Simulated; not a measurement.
# CoNLi, PBE with spin-orbit coupling: a self-consistent calculation at fixed positions

Program: an electronic-structure code (development build), plane waves with its own PAW datasets. The cell is a known structure type with other elements put in, then strained and with its atoms displaced. It was generated, and needn't be a real material.

## Input

Lengths are in Å, energies in eV and positions fractional. Keys for the starting density, mixing and convergence are left out.

```yaml
crystal:
  lattice:
    - [1.935818, 3.351758, -0.013457]
    - [-1.925507, 3.345805, -0.027375]
    - [0.01311, -0.022207, 3.622169]
  atoms:
    - { symbol: Co, position: [0.692427, 0.658708, 0.971972], spin: 3, spin_axis: [0.00362, -0.00613, 0.99997] }
    - { symbol: "N", position: [0.684017, 0.660898, 0.481783] }
    - { symbol: Li, position: [0.993332, 0.000733, 0.536211] }
kpoints:
  mp_grid: { grid: [5, 5, 5], shift: [0.0, 0.0, 0.5] }
magnetization:
  noncollinear: true
  spin_orbit: true
scf:
  occupations: { method: cold, width: 0.0144 }
hamiltonian:
  pseudopotentials: { kind: paw_fr }
  xc: pbe
basis:
  ecutwfc: 420
```

## Result

- Free energy: -5714.5330 eV per cell, -1904.8443 eV per atom (its zero depends on the PAW datasets)
- Energy extrapolated to zero smearing: -5714.5330 eV per cell
- Valence electrons: 25
- k-points at the start of the run: 125
- Spin: spinor wavefunctions
- Total spin moment of the cell: about (0.0, 0.0, 0.8) μB

Electrons near each atom are the smooth valence density's integral over a sphere (radii in Å: Co 1.39, N 1.02, Li 1.40). The spheres may overlap, only waves up to 11 Å⁻¹ are summed, and the values aren't ionic charges. The spin moments are the program's own, under a smooth weight round each atom that overlaps its neighbours', so an atom can show some of a neighbour's spin and they needn't add up to the total.

| Atom | Electrons | Spin moment (x, y, z), μB |
|---|---|---|
| Co 1 | 17.01 | -0.02, -0.02, 0.81 |
| N 2 | 4.81 | 0.00, 0.00, 0.04 |
| Li 3 | 2.79 | 0.00, 0.00, -0.01 |

Long-wave Fourier components of the smooth valence density, as its integral over the cell times exp(-iG·r), in electrons:

| h k l | d, Å | Re | Im |
|---|---|---|---|
| 0 0 1 | 3.622 | 7.57 | 2.42 |
| 1 0 0 | 3.350 | -4.19 | 15.7 |
| 1 1 0 | 3.349 | -7.93 | -13.5 |
| 0 1 0 | 3.341 | -7.14 | 14.1 |
| 1 1 -1 | 2.474 | -7.93 | -6.04 |
| 0 1 -1 | 2.471 | -4.75 | 7.45 |
| 1 0 1 | 2.459 | -5.98 | 7.51 |
| 1 0 -1 | 2.459 | -2.83 | 7.88 |
| 1 1 1 | 2.444 | -5.26 | -7.22 |
| 0 1 1 | 2.441 | -7.49 | 6.37 |
| 2 1 0 | 1.935 | 12.3 | -2.74 |
| 1 -1 0 | 1.931 | 12.4 | -2.15 |
| 1 2 0 | 1.930 | 12.5 | -0.59 |
| 0 0 2 | 1.811 | 11.0 | 2.75 |

This state isn't known to be the ground state.
